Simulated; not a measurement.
# InTlS2, PBE: a self-consistent calculation at fixed positions

Program: an electronic-structure code (development build), plane waves with its own PAW datasets. The cell is a known structure type with other elements put in, then strained and with its atoms displaced. It was generated, and needn't be a real material.

## Input

Lengths are in Å, energies in eV and positions fractional. Keys for the starting density, mixing and convergence are left out.

```yaml
crystal:
  lattice:
    - [1.820628, 3.172963, -0.017656]
    - [-1.842348, 3.185503, -0.001045]
    - [-0.031033, -0.020172, 6.797383]
  atoms:
    - { symbol: In, position: [0.006268, 0.951749, 0.988353] }
    - { symbol: Tl, position: [0.907907, 0.06634, 0.465832] }
    - { symbol: S, position: [0.376653, 0.218903, 0.244215] }
    - { symbol: S, position: [0.663117, 0.608863, 0.751867] }
kpoints:
  mp_grid: { grid: [6, 6, 3], shift: [0.0, 0.0, 0.5] }
magnetization:
  spin_polarized: false
scf:
  occupations: { method: cold, width: 0.0267 }
  lower_state_search: "off"
hamiltonian:
  pseudopotentials: { kind: paw }
  xc: pbe
basis:
  ecutwfc: 420
```

## Result

- Free energy: -18845.6718 eV per cell, -4711.4179 eV per atom (its zero depends on the PAW datasets)
- Energy extrapolated to zero smearing: -18845.6718 eV per cell
- Valence electrons: 38
- k-points at the start of the run: 56
- Spin: not polarised

Electrons near each atom are the smooth valence density's integral over a sphere (radii in Å: In 1.40, Tl 1.40, S 1.32). The spheres may overlap, only waves up to 11 Å⁻¹ are summed, and the values aren't ionic charges.

| Atom | Electrons |
|---|---|
| In 1 | 11.47 |
| Tl 2 | 11.54 |
| S 3 | 5.56 |
| S 4 | 5.36 |

Long-wave Fourier components of the smooth valence density, as the integral over the cell of the density times exp(-iG·r), in electrons:

| h k l | d, Å | Re | Im |
|---|---|---|---|
| 0 0 1 | 6.797 | 0.63 | -1.52 |
| 0 0 2 | 3.398 | 8.92 | 4.27 |
| 0 1 0 | 3.183 | 12.6 | -1.57 |
| 1 1 0 | 3.179 | 12.1 | 2.03 |
| 1 0 0 | 3.164 | 10.4 | 4.08 |
| 0 1 1 | 2.888 | -3.71 | 1.52 |
| 1 1 -1 | 2.886 | -3.39 | 0.03 |
| 1 0 -1 | 2.881 | 4.76 | -3.67 |
| 0 1 -1 | 2.877 | 5.64 | 7.84 |
| 1 1 1 | 2.873 | 4.44 | 1.68 |
| 1 0 1 | 2.857 | -1.25 | -3.92 |
| 0 1 2 | 2.329 | 11.0 | 3.03 |
| 1 1 -2 | 2.329 | 11.9 | -0.12 |
| 1 0 -2 | 2.329 | 12.6 | -0.60 |

This state isn't known to be the ground state.
